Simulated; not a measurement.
# Rb3Cl6Sc, PBE: a self-consistent calculation at fixed positions

Program: an electronic-structure code (development build), plane waves with its own PAW datasets. The cell is strained, with displaced atoms. It was generated, and needn't be a real material.

## Input

Lengths are in Å, energies in eV and positions fractional. Keys for the starting density, mixing and convergence are left out.

```yaml
crystal:
  lattice:
    - [0.013759, 5.284604, 5.298707]
    - [5.259899, 0.065395, 5.247071]
    - [5.284563, 5.257632, 0.04073]
  atoms:
    - { symbol: Rb, position: [0.294298, 0.201004, 0.304484] }
    - { symbol: Rb, position: [0.728123, 0.742621, 0.771509] }
    - { symbol: Rb, position: [0.504602, 0.509297, 0.479066] }
    - { symbol: Cl, position: [0.224073, 0.806546, 0.748428] }
    - { symbol: Cl, position: [0.831746, 0.248024, 0.717831] }
    - { symbol: Cl, position: [0.781954, 0.212998, 0.220806] }
    - { symbol: Cl, position: [0.222832, 0.760495, 0.247595] }
    - { symbol: Cl, position: [0.759189, 0.778039, 0.208475] }
    - { symbol: Cl, position: [0.226039, 0.214663, 0.795939] }
    - { symbol: Sc, position: [0.974826, 0.025702, 0.996155] }
kpoints:
  mp_grid: { grid: [3, 3, 3], shift: [0.5, 0.0, 0.0] }
magnetization:
  spin_polarized: false
scf:
  occupations: { method: fermi_dirac }
  lower_state_search: "off"
hamiltonian:
  pseudopotentials: { kind: paw }
  xc: pbe
basis:
  ecutwfc: 420
```

## Result

- Free energy: -18433.5481 eV per cell, -1843.3548 eV per atom (its zero depends on the PAW datasets)
- Energy extrapolated to zero smearing: -18433.5481 eV per cell
- Valence electrons: 80
- k-points at the start of the run: 14
- Spin: not polarised

Electrons near each atom are the smooth valence density's integral over a sphere (radii in Å: Rb 1.40, Cl 1.28, Sc 1.40). The spheres may overlap, only waves up to 11 Å⁻¹ are summed, and the values aren't ionic charges.

| Atom | Electrons |
|---|---|
| Rb 1 | 7.45 |
| Rb 2 | 7.43 |
| Rb 3 | 7.60 |
| Cl 4 | 6.29 |
| Cl 5 | 6.33 |
| Cl 6 | 6.37 |
| Cl 7 | 6.27 |
| Cl 8 | 6.29 |
| Cl 9 | 6.31 |
| Sc 10 | 10.08 |

Long-wave Fourier components of the smooth valence density, as its integral over the cell times exp(-iG·r), in electrons:

| h k l | d, Å | Re | Im |
|---|---|---|---|
| 1 1 1 | 6.111 | 9.79 | -0.60 |
| 1 0 0 | 6.089 | 6.41 | 1.01 |
| 0 0 1 | 6.048 | 3.83 | -0.42 |
| 0 1 0 | 6.010 | 10.0 | -0.78 |
| 0 1 1 | 5.265 | 14.2 | 0.76 |
| 1 1 0 | 5.252 | 13.4 | -5.85 |
| 1 0 1 | 5.238 | 14.7 | 8.07 |
| 2 1 1 | 3.742 | 14.6 | 0.48 |
| 1 1 2 | 3.727 | 13.0 | -3.21 |
| 1 0 -1 | 3.722 | 13.5 | 0.11 |
| 1 2 1 | 3.714 | 15.0 | -2.01 |
| 1 -1 0 | 3.700 | 14.3 | 1.13 |
| 0 1 -1 | 3.676 | 13.3 | 1.27 |
| 2 2 1 | 3.183 | 3.27 | -1.20 |

This state isn't known to be the ground state.
